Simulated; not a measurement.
# Ni4Sb4S4, r2SCAN +U: a self-consistent calculation at fixed positions

Program: an electronic-structure code (development build), plane waves with its own PAW datasets. The cell is a known structure type with other elements put in, then strained and with its atoms displaced. It was generated, and needn't be a real material.

## Input

Lengths are in Å, energies in eV and positions fractional. Keys for the starting density, mixing and convergence are left out.

```yaml
crystal:
  lattice:
    - [6.033274, -0.15112, 0.169223]
    - [-0.15112, 5.878695, 0.004138]
    - [0.169223, 0.004138, 5.902891]
  atoms:
    - { symbol: Ni, position: [0.997319, 0.260401, 0.996278] }
    - { symbol: Ni, position: [0.007122, 0.739828, 0.503273] }
    - { symbol: Ni, position: [0.500518, 0.26536, 0.506776] }
    - { symbol: Ni, position: [0.489761, 0.730631, 0.994948] }
    - { symbol: Sb, position: [0.367935, 0.637543, 0.378459] }
    - { symbol: Sb, position: [0.622325, 0.37895, 0.879609] }
    - { symbol: Sb, position: [0.129747, 0.630198, 0.890916] }
    - { symbol: Sb, position: [0.87977, 0.371551, 0.383507] }
    - { symbol: S, position: [0.622357, 0.877332, 0.615891] }
    - { symbol: S, position: [0.37154, 0.122574, 0.11605] }
    - { symbol: S, position: [0.873546, 0.86607, 0.116554] }
    - { symbol: S, position: [0.127219, 0.124722, 0.617002] }
kpoints:
  mp_grid: { grid: [3, 3, 3], shift: [0.0, 0.0, 0.5] }
magnetization:
  spin_polarized: false
scf:
  occupations: { method: fermi_dirac, width: 0.0863 }
  lower_state_search: "off"
hamiltonian:
  pseudopotentials: { kind: paw }
  xc: r2scan
  hubbard:
    projectors: all-electron-ortho-atomic
    sites: [{ species: Ni, l: d, u_eff: 1.99 }]
basis:
  ecutwfc: 500
```

## Result

- Free energy: -52999.4712 eV per cell, -4416.6226 eV per atom (its zero depends on the PAW datasets)
- Energy extrapolated to zero smearing: -52999.4022 eV per cell
- Valence electrons: 156
- k-points at the start of the run: 14
- Spin: not polarised

Electrons near each atom are the smooth valence density's integral over a sphere (radii in Å: Ni 1.38, Sb 1.40, S 1.32). The spheres may overlap, only waves up to 11 Å⁻¹ are summed, and the values aren't ionic charges.

| Atom | Electrons |
|---|---|
| Ni 1 | 17.93 |
| Ni 2 | 17.95 |
| Ni 3 | 17.91 |
| Ni 4 | 18.10 |
| Sb 5 | 13.28 |
| Sb 6 | 13.28 |
| Sb 7 | 13.33 |
| Sb 8 | 13.24 |
| S 9 | 5.32 |
| S 10 | 5.32 |
| S 11 | 5.33 |
| S 12 | 5.32 |

Eigenvalues of the Hubbard occupation matrices (for one spin):

- Ni 1 3d: 0.77 0.81 0.96 0.96 0.96
- Ni 2 3d: 0.76 0.81 0.95 0.96 0.96
- Ni 3 3d: 0.77 0.80 0.95 0.96 0.96
- Ni 4 3d: 0.79 0.81 0.95 0.95 0.96

Long-wave Fourier components of the smooth valence density, as its integral over the cell times exp(-iG·r), in electrons:

| h k l | d, Å | Re | Im |
|---|---|---|---|
| 1 0 0 | 6.020 | 0.20 | -2.72 |
| 0 0 1 | 5.896 | 0.48 | 1.46 |
| 0 1 0 | 5.873 | -27.1 | 1.14 |
| 1 0 1 | 4.337 | -1.06 | -1.92 |
| 1 -1 0 | 4.315 | -16.0 | 0.30 |
| 0 1 1 | 4.168 | -0.34 | 0.29 |
| 0 1 -1 | 4.154 | -2.28 | 0.85 |
| 1 1 0 | 4.101 | 17.8 | -0.42 |
| 1 0 -1 | 4.098 | 0.29 | 0.94 |
| 1 -1 1 | 3.547 | 10.6 | 40.0 |
| 1 1 1 | 3.433 | -7.57 | -37.3 |
| 1 -1 -1 | 3.421 | -8.77 | 37.0 |
| 1 1 -1 | 3.304 | 9.94 | -38.3 |
| 2 0 0 | 3.010 | 54.0 | 0.88 |

This state isn't known to be the ground state.
